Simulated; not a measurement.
# Br2N2Hf2, r2SCAN: a self-consistent calculation at fixed positions

Program: an electronic-structure code (development build), plane waves with its own PAW datasets. The cell is a slab in vacuum. It was generated, and needn't be a real material.

## Input

Lengths are in Å, energies in eV and positions fractional. Keys for the starting density, mixing and convergence are left out.

```yaml
crystal:
  lattice:
    - [3.62008, 0.0, 0.0]
    - [-0.011835, 8.757472, 0.0]
    - [0.0, 0.0, 19.38061491]
  atoms:
    - { symbol: Br, position: [0.228645, 0.33471, 0.56086285] }
    - { symbol: Br, position: [0.747843, 0.661553, 0.43858258] }
    - { symbol: "N", position: [0.241808, 0.967089, 0.56141743] }
    - { symbol: "N", position: [0.747947, 0.046497, 0.44986018] }
    - { symbol: Hf, position: [0.782067, 0.106645, 0.56108567] }
    - { symbol: Hf, position: [0.240788, 0.917083, 0.44371879] }
kpoints:
  mp_grid: { grid: [5, 2, 1], shift: [0.0, 0.0, 0.0] }
magnetization:
  spin_polarized: false
scf:
  occupations: { method: fermi_dirac, width: 0.0703 }
  lower_state_search: "off"
hamiltonian:
  pseudopotentials: { kind: paw }
  xc: r2scan
efield:
  axis: 3
  dipole_correction: true
basis:
  ecutwfc: 500
```

## Result

- Free energy: -37828.2797 eV per cell, -6304.7133 eV per atom (its zero depends on the PAW datasets)
- Energy extrapolated to zero smearing: -37828.2797 eV per cell
- Valence electrons: 76
- k-points at the start of the run: 6
- Spin: not polarised

Electrons near each atom are the smooth valence density's integral over a sphere (radii in Å: Br 1.40, N 1.02, Hf 1.40). The spheres may overlap, only waves up to 11 Å⁻¹ are summed, and the values aren't ionic charges.

| Atom | Electrons |
|---|---|
| Br 1 | 6.18 |
| Br 2 | 6.09 |
| N 3 | 4.80 |
| N 4 | 4.87 |
| Hf 5 | 23.98 |
| Hf 6 | 23.85 |

Long-wave Fourier components of the smooth valence density, as the integral over the cell of the density times exp(-iG·r), in electrons:

| h k l | d, Å | Re | Im |
|---|---|---|---|
| 0 0 1 | 19.381 | -69.9 | 1.04 |
| 0 0 2 | 9.690 | 53.4 | -1.62 |
| 0 1 0 | 8.758 | 43.0 | -3.42 |
| 0 1 1 | 7.981 | -27.2 | 3.36 |
| 0 1 -1 | 7.981 | -52.6 | 2.78 |
| 0 1 2 | 6.497 | 8.52 | -2.38 |
| 0 1 -2 | 6.497 | 54.0 | -1.80 |
| 0 0 3 | 6.460 | -30.4 | 1.45 |
| 0 1 3 | 5.199 | 9.42 | 0.54 |
| 0 1 -3 | 5.199 | -47.0 | 0.91 |
| 0 0 4 | 4.845 | 6.04 | -0.50 |
| 0 2 0 | 4.379 | 18.5 | -3.11 |
| 0 2 1 | 4.271 | -8.17 | 1.23 |
| 0 2 -1 | 4.271 | -26.3 | 4.21 |

This state isn't known to be the ground state.
